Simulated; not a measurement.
# Pb2Ti2O6, r2SCAN +U: a self-consistent calculation at fixed positions

Program: an electronic-structure code (development build), plane waves with its own PAW datasets. The cell matches entry 2107534 of the Crystallography Open Database, at 0.971 times its volume per atom.

## Input

Lengths are in Å, energies in eV and positions fractional. Keys for the starting density, mixing and convergence are left out.

```yaml
crystal:
  lattice:
    - [3.93495782, 0.0, 0.0]
    - [0.0, 7.86991564, 0.0]
    - [0.0, 0.0, 3.93495782]
  atoms:
    - { symbol: Pb, position: [0.0, 0.0, 0.0] }
    - { symbol: Pb, position: [0.0, 0.5, 0.0] }
    - { symbol: Ti, position: [0.5, 0.25, 0.5] }
    - { symbol: Ti, position: [0.5, 0.75, 0.5] }
    - { symbol: O, position: [0.0, 0.25, 0.5] }
    - { symbol: O, position: [0.0, 0.75, 0.5] }
    - { symbol: O, position: [0.5, 0.0, 0.5] }
    - { symbol: O, position: [0.5, 0.5, 0.5] }
    - { symbol: O, position: [0.5, 0.25, 0.0] }
    - { symbol: O, position: [0.5, 0.75, 0.0] }
kpoints:
  mp_grid: { grid: [5, 3, 5], shift: [0.0, 0.5, 0.0] }
magnetization:
  spin_polarized: true
scf:
  occupations: { method: gaussian, width: 0.0282 }
hamiltonian:
  pseudopotentials: { kind: paw }
  xc: r2scan
  hubbard:
    projectors: all-electron-ortho-atomic
    sites: [{ species: Ti, l: d, u: 7.08, j: 0.75 }]
basis:
  ecutwfc: 500
```

## Result

- Free energy: -32261.2954 eV per cell, -3226.1295 eV per atom (its zero depends on the PAW datasets)
- Energy extrapolated to zero smearing: -32261.2954 eV per cell
- Valence electrons: 88
- k-points at the start of the run: 12
- Spin: collinear, with every site's spin moment under 0.01 μB

Electrons near each atom are the smooth valence density's integral over a sphere (radii in Å: Pb 1.40, Ti 1.40, O 0.95). The spheres may overlap, only waves up to 11 Å⁻¹ are summed, and the values aren't ionic charges.

| Atom | Electrons |
|---|---|
| Pb 1 | 11.79 |
| Pb 2 | 11.79 |
| Ti 3 | 11.70 |
| Ti 4 | 11.70 |
| O 5 | 5.77 |
| O 6 | 5.77 |
| O 7 | 5.77 |
| O 8 | 5.77 |
| O 9 | 5.77 |
| O 10 | 5.77 |

Long-wave Fourier components of the smooth valence density, as its integral over the cell times exp(-iG·r), in electrons:

| h k l | d, Å | Re | Im |
|---|---|---|---|
| 0 0 1 | 3.935 | -8.48 | 0.00 |
| 0 2 0 | 3.935 | -8.48 | 0.00 |
| 1 0 0 | 3.935 | -8.48 | 0.00 |
| 0 2 1 | 2.782 | 18.3 | 0.00 |
| 0 2 -1 | 2.782 | 18.3 | 0.00 |
| 1 0 1 | 2.782 | 18.3 | 0.00 |
| 1 0 -1 | 2.782 | 18.3 | 0.00 |
| 1 2 0 | 2.782 | 18.3 | 0.00 |
| 1 -2 0 | 2.782 | 18.3 | 0.00 |
| 1 2 1 | 2.272 | 21.3 | 0.00 |
| 1 2 -1 | 2.272 | 21.3 | 0.00 |
| 1 -2 1 | 2.272 | 21.3 | 0.00 |
| 1 -2 -1 | 2.272 | 21.3 | 0.00 |
| 0 0 2 | 1.968 | 35.6 | 0.00 |

This state isn't known to be the ground state.
